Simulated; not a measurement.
# HgN2Ba2, HSE06: a self-consistent calculation at fixed positions

Program: an electronic-structure code (development build), plane waves with its own PAW datasets. The cell is a known structure type with other elements put in, at an estimated volume. It was generated, and needn't be a real material.

## Input

Lengths are in Å, energies in eV and positions fractional. Keys for the starting density, mixing and convergence are left out.

```yaml
crystal:
  lattice:
    - [4.420677, 4.480547, 0.0]
    - [4.420677, -4.480547, 0.0]
    - [0.0, 0.0, -4.28044]
  atoms:
    - { symbol: Hg, position: [0.0, 0.0, 0.0] }
    - { symbol: "N", position: [0.25, 0.75, 0.0] }
    - { symbol: "N", position: [0.75, 0.25, 0.0] }
    - { symbol: Ba, position: [0.226, 0.226, 0.5] }
    - { symbol: Ba, position: [0.774, 0.774, 0.5] }
kpoints:
  mp_grid: { grid: [2, 2, 3], shift: [0, 0, 0] }
magnetization:
  spin_polarized: false
scf:
  occupations: { method: fermi_dirac }
hamiltonian:
  pseudopotentials: { kind: paw }
  xc: hse06
basis:
  ecutwfc: 420
```

## Result

The hybrid ran on the mesh above. Its free energy and density were then corrected to a 3×3×4 mesh, by adding the change that a PBE run showed between the two meshes.

- Free energy: -26486.4479 eV per cell, -5297.2896 eV per atom (its zero depends on the PAW datasets)
- Valence electrons: 50
- k-points at the start of the run: 6
- Spin: not polarised

Electrons near each atom are the smooth valence density's integral over a sphere (radii in Å: Hg 1.40, N 1.02, Ba 1.40). The spheres may overlap, only waves up to 11 Å⁻¹ are summed, and the values aren't ionic charges.

| Atom | Electrons |
|---|---|
| Hg 1 | 18.90 |
| N 2 | 4.38 |
| N 3 | 4.38 |
| Ba 4 | 7.33 |
| Ba 5 | 7.33 |

Long-wave Fourier components of the smooth valence density, as its integral over the cell times exp(-iG·r), in electrons:

| h k l | d, Å | Re | Im |
|---|---|---|---|
| 0 1 0 | 6.294 | 20.0 | 0.00 |
| 1 0 0 | 6.294 | 20.0 | 0.00 |
| 1 -1 0 | 4.481 | 18.2 | 0.00 |
| 1 1 0 | 4.421 | 13.9 | 0.00 |
| 0 0 1 | 4.280 | 13.4 | 0.00 |
| 0 1 1 | 3.539 | 12.7 | 0.00 |
| 0 1 -1 | 3.539 | 12.7 | 0.00 |
| 1 0 1 | 3.539 | 12.7 | 0.00 |
| 1 0 -1 | 3.539 | 12.7 | 0.00 |
| 0 2 0 | 3.147 | -1.32 | 0.00 |
| 2 0 0 | 3.147 | -1.32 | 0.00 |
| 1 -1 1 | 3.095 | -1.48 | 0.00 |
| 1 -1 -1 | 3.095 | -1.48 | 0.00 |
| 1 1 1 | 3.075 | 26.2 | 0.00 |

This state isn't known to be the ground state.
